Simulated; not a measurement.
# Cs3F6Tb, a composed functional: a self-consistent calculation at fixed positions

Program: an electronic-structure code (development build), plane waves with its own PAW datasets. The cell matches entry 1535589 of the Crystallography Open Database, at 1.028 times its volume per atom.

## Input

Lengths are in Å, energies in eV and positions fractional. Keys for the starting density, mixing and convergence are left out.

```yaml
crystal:
  lattice:
    - [0.0, 4.944866, 4.944866]
    - [4.944866, 0.0, 4.944866]
    - [4.944866, 4.944866, 0.0]
  atoms:
    - { symbol: Cs, position: [0.25, 0.25, 0.25] }
    - { symbol: Cs, position: [0.75, 0.75, 0.75] }
    - { symbol: Cs, position: [0.5, 0.5, 0.5] }
    - { symbol: F, position: [0.8, 0.2, 0.2] }
    - { symbol: F, position: [0.2, 0.8, 0.2] }
    - { symbol: F, position: [0.2, 0.8, 0.8] }
    - { symbol: F, position: [0.8, 0.2, 0.8] }
    - { symbol: F, position: [0.2, 0.2, 0.8] }
    - { symbol: F, position: [0.8, 0.8, 0.2] }
    - { symbol: Tb, position: [0.0, 0.0, 0.0] }
kpoints:
  mp_grid: { grid: [3, 3, 3], shift: [0.0, 0.0, 0.0] }
magnetization:
  spin_polarized: false
scf:
  occupations: { method: fermi_dirac }
  lower_state_search: "off"
hamiltonian:
  pseudopotentials: { kind: paw }
  xc:
    exchange: { pbe: { weight: 1.0, kappa: 1.096, mu: 0.1819 } }
    correlation: pbe
basis:
  ecutwfc: 420
```

## Result

- Free energy: -31656.0909 eV per cell, -3165.6091 eV per atom (its zero depends on the PAW datasets)
- Energy extrapolated to zero smearing: -31655.6719 eV per cell
- Valence electrons: 88
- k-points at the start of the run: 4
- Spin: not polarised

Electrons near each atom are the smooth valence density's integral over a sphere (radii in Å: Cs 1.40, F 0.96, Tb 1.40). The spheres may overlap, only waves up to 11 Å⁻¹ are summed, and the values aren't ionic charges.

| Atom | Electrons |
|---|---|
| Cs 1 | 6.68 |
| Cs 2 | 6.68 |
| Cs 3 | 6.71 |
| F 4 | 6.76 |
| F 5 | 6.76 |
| F 6 | 6.76 |
| F 7 | 6.76 |
| F 8 | 6.76 |
| F 9 | 6.76 |
| Tb 10 | 18.10 |

Long-wave Fourier components of the smooth valence density, as its integral over the cell times exp(-iG·r), in electrons:

| h k l | d, Å | Re | Im |
|---|---|---|---|
| 0 0 1 | 5.710 | 22.1 | 0.00 |
| 0 1 0 | 5.710 | 22.1 | 0.00 |
| 1 0 0 | 5.710 | 22.1 | 0.00 |
| 1 1 1 | 5.710 | 22.1 | 0.00 |
| 0 1 1 | 4.945 | 25.3 | 0.00 |
| 1 0 1 | 4.945 | 25.3 | 0.00 |
| 1 1 0 | 4.945 | 25.3 | 0.00 |
| 0 1 -1 | 3.497 | 17.3 | 0.00 |
| 1 0 -1 | 3.497 | 17.3 | 0.00 |
| 1 1 2 | 3.497 | 17.3 | 0.00 |
| 1 -1 0 | 3.497 | 17.3 | 0.00 |
| 1 2 1 | 3.497 | 17.3 | 0.00 |
| 2 1 1 | 3.497 | 17.3 | 0.00 |
| 0 1 2 | 2.982 | 6.51 | 0.00 |

This state isn't known to be the ground state.
